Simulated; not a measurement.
# In2Nb2O8, LDA: a self-consistent calculation at fixed positions

Program: an electronic-structure code (development build), plane waves with its own PAW datasets. The cell matches entry 1524100 of the Crystallography Open Database, at 0.972 times its volume per atom.

## Input

Lengths are in Å, energies in eV and positions fractional. Keys for the starting density, mixing and convergence are left out.

```yaml
crystal:
  lattice:
    - [5.09565359, 0.0, 0.0]
    - [0.0, 5.71666161, 0.0]
    - [-0.09446375, 0.0, 4.78912189]
  atoms:
    - { symbol: In, position: [0.25, 0.3175, 0.5] }
    - { symbol: In, position: [0.75, 0.6825, 0.5] }
    - { symbol: Nb, position: [0.25, 0.8221, 0.0] }
    - { symbol: Nb, position: [0.75, 0.1779, 0.0] }
    - { symbol: O, position: [0.901, 0.382, 0.26] }
    - { symbol: O, position: [0.599, 0.382, 0.74] }
    - { symbol: O, position: [0.099, 0.618, 0.74] }
    - { symbol: O, position: [0.401, 0.618, 0.26] }
    - { symbol: O, position: [0.438, 0.102, 0.217] }
    - { symbol: O, position: [0.062, 0.102, 0.783] }
    - { symbol: O, position: [0.562, 0.898, 0.783] }
    - { symbol: O, position: [0.938, 0.898, 0.217] }
kpoints:
  mp_grid: { grid: [4, 3, 4], shift: [0.5, 0.0, 0.5] }
magnetization:
  spin_polarized: false
scf:
  occupations: { method: gaussian, width: 0.11 }
  lower_state_search: "off"
hamiltonian:
  pseudopotentials: { kind: paw }
  xc: lda
basis:
  ecutwfc: 420
```

## Result

- Free energy: -24249.1299 eV per cell, -2020.7608 eV per atom (its zero depends on the PAW datasets)
- Energy extrapolated to zero smearing: -24249.1299 eV per cell
- Valence electrons: 100
- k-points at the start of the run: 16
- Spin: not polarised

Electrons near each atom are the smooth valence density's integral over a sphere (radii in Å: In 1.40, Nb 1.40, O 0.95). The spheres may overlap, only waves up to 11 Å⁻¹ are summed, and the values aren't ionic charges.

| Atom | Electrons |
|---|---|
| In 1 | 11.75 |
| In 2 | 11.75 |
| Nb 3 | 12.29 |
| Nb 4 | 12.29 |
| O 5 | 5.76 |
| O 6 | 5.76 |
| O 7 | 5.76 |
| O 8 | 5.76 |
| O 9 | 5.76 |
| O 10 | 5.76 |
| O 11 | 5.76 |
| O 12 | 5.76 |

Long-wave Fourier components of the smooth valence density, as its integral over the cell times exp(-iG·r), in electrons:

| h k l | d, Å | Re | Im |
|---|---|---|---|
| 0 1 0 | 5.717 | 1.67 | 0.00 |
| 0 0 1 | 4.789 | 2.09 | 0.00 |
| 1 1 0 | 3.803 | 1.94 | 0.00 |
| 1 -1 0 | 3.803 | -1.94 | 0.00 |
| 0 1 1 | 3.671 | 18.3 | 0.00 |
| 0 1 -1 | 3.671 | 18.3 | 0.00 |
| 1 1 -1 | 3.000 | 24.3 | 0.00 |
| 1 -1 -1 | 3.000 | -24.3 | 0.00 |
| 1 1 1 | 2.957 | 23.8 | 0.00 |
| 1 -1 1 | 2.957 | -23.8 | 0.00 |
| 0 2 0 | 2.858 | -10.9 | 0.00 |
| 2 0 0 | 2.547 | -7.46 | 0.00 |
| 1 2 0 | 2.493 | 3.21 | 0.00 |
| 1 -2 0 | 2.493 | -3.21 | 0.00 |

This state isn't known to be the ground state.
